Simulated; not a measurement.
# Zr2In2Au4, a composed functional: a self-consistent calculation at fixed positions

Program: an electronic-structure code (development build), plane waves with its own PAW datasets. The cell is a known structure type with other elements put in, at an estimated volume, with no exact symmetry. It was generated, and needn't be a real material.

## Input

Lengths are in Å, energies in eV and positions fractional. Keys for the starting density, mixing and convergence are left out.

```yaml
crystal:
  lattice:
    - [-6.66318404, 3.30571686, 3.38501452]
    - [3.29450685, -0.00442251, 3.31526668]
    - [3.32212706, 3.31882665, -0.03204172]
  atoms:
    - { symbol: Zr, position: [0.261496, 0.737059, 0.760875] }
    - { symbol: Zr, position: [0.76518, 0.272658, 0.24988] }
    - { symbol: In, position: [0.995114, 0.053244, 0.976437] }
    - { symbol: In, position: [0.481885, 0.445027, 0.518416] }
    - { symbol: Au, position: [0.120067, 0.360586, 0.382677] }
    - { symbol: Au, position: [0.63806, 0.876849, 0.886067] }
    - { symbol: Au, position: [0.391302, 0.119774, 0.148766] }
    - { symbol: Au, position: [0.8754, 0.585394, 0.681478] }
kpoints:
  mp_grid: { grid: [3, 5, 5], shift: [0.5, 0.0, 0.0] }
magnetization:
  spin_polarized: false
scf:
  occupations: { method: methfessel_paxton, width: 0.0298 }
  lower_state_search: "off"
hamiltonian:
  pseudopotentials: { kind: paw }
  xc: { exchange: { slater: 0.9, b88: 0.1 }, correlation: pbe }
basis:
  ecutwfc: 420
```

## Result

- Free energy: -70205.5851 eV per cell, -8775.6981 eV per atom (its zero depends on the PAW datasets)
- Energy extrapolated to zero smearing: -70205.5851 eV per cell
- Valence electrons: 126
- k-points at the start of the run: 38
- Spin: not polarised

Electrons near each atom are the smooth valence density's integral over a sphere (radii in Å: Zr 1.40, In 1.40, Au 1.40). The spheres may overlap, only waves up to 11 Å⁻¹ are summed, and the values aren't ionic charges.

| Atom | Electrons |
|---|---|
| Zr 1 | 9.99 |
| Zr 2 | 10.10 |
| In 3 | 11.73 |
| In 4 | 11.65 |
| Au 5 | 18.03 |
| Au 6 | 17.98 |
| Au 7 | 18.00 |
| Au 8 | 18.07 |

Long-wave Fourier components of the smooth valence density, as its integral over the cell times exp(-iG·r), in electrons:

| h k l | d, Å | Re | Im |
|---|---|---|---|
| 1 0 0 | 7.706 | 0.57 | 1.67 |
| 0 0 1 | 4.014 | 3.25 | 3.69 |
| 0 1 0 | 4.011 | -2.50 | -9.64 |
| 1 -1 -1 | 3.989 | -0.07 | 2.20 |
| 1 0 -1 | 3.866 | 7.44 | 2.63 |
| 2 0 0 | 3.853 | 4.62 | 5.06 |
| 1 -1 0 | 3.824 | -1.12 | 2.46 |
| 0 1 1 | 3.817 | 0.30 | 1.46 |
| 1 1 0 | 3.340 | -22.2 | -2.94 |
| 2 -1 -1 | 3.320 | -21.5 | 1.26 |
| 1 0 1 | 3.317 | -20.2 | 9.67 |
| 2 0 -1 | 3.080 | 0.84 | 2.41 |
| 1 1 1 | 3.042 | -1.51 | -0.79 |
| 2 -1 0 | 3.039 | -0.61 | 4.71 |

This state isn't known to be the ground state.
